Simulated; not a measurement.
# AuTmSn, PBE: a self-consistent calculation at fixed positions

Program: an electronic-structure code (development build), plane waves with its own PAW datasets. The cell matches entry 1510303 of the Crystallography Open Database, at 1.040 times its volume per atom.

## Input

Lengths are in Å, energies in eV and positions fractional. Keys for the starting density, mixing and convergence are left out.

```yaml
crystal:
  lattice:
    - [0.0, 3.338642, 3.338642]
    - [3.338642, 0.0, 3.338642]
    - [3.338642, 3.338642, 0.0]
  atoms:
    - { symbol: Au, position: [0.25, 0.25, 0.25] }
    - { symbol: Tm, position: [0.5, 0.5, 0.5] }
    - { symbol: Sn, position: [0.0, 0.0, 0.0] }
kpoints:
  mp_grid: { grid: [5, 5, 5], shift: [0.0, 0.0, 0.0] }
magnetization:
  spin_polarized: false
scf:
  occupations: { method: fermi_dirac, width: 0.078 }
  lower_state_search: "off"
hamiltonian:
  pseudopotentials: { kind: paw }
  xc: pbe
basis:
  ecutwfc: 420
```

## Result

- Free energy: -32087.0192 eV per cell, -10695.6731 eV per atom (its zero depends on the PAW datasets)
- Energy extrapolated to zero smearing: -32086.8649 eV per cell
- Valence electrons: 56
- k-points at the start of the run: 10
- Spin: not polarised

Electrons near each atom are the smooth valence density's integral over a sphere (radii in Å: Au 1.40, Tm 1.40, Sn 1.40). The spheres may overlap, only waves up to 11 Å⁻¹ are summed, and the values aren't ionic charges.

| Atom | Electrons |
|---|---|
| Au 1 | 18.01 |
| Tm 2 | 20.92 |
| Sn 3 | 12.30 |

Long-wave Fourier components of the smooth valence density, as its integral over the cell times exp(-iG·r), in electrons:

| h k l | d, Å | Re | Im |
|---|---|---|---|
| 0 1 0 | 3.855 | -8.00 | -14.0 |
| 1 0 0 | 3.855 | -8.00 | -14.0 |
| 0 0 1 | 3.855 | -8.00 | -14.0 |
| 1 1 1 | 3.855 | -8.00 | 14.0 |
| 1 1 0 | 3.339 | 12.8 | 0.00 |
| 0 1 1 | 3.339 | 12.8 | 0.00 |
| 1 0 1 | 3.339 | 12.8 | 0.00 |
| 1 -1 0 | 2.361 | 28.8 | 0.00 |
| 0 1 -1 | 2.361 | 28.8 | 0.00 |
| 1 0 -1 | 2.361 | 28.8 | 0.00 |
| 1 2 1 | 2.361 | 28.8 | 0.00 |
| 2 1 1 | 2.361 | 28.8 | 0.00 |
| 1 1 2 | 2.361 | 28.8 | 0.00 |
| 0 2 1 | 2.013 | -6.50 | 7.00 |

This state isn't known to be the ground state.
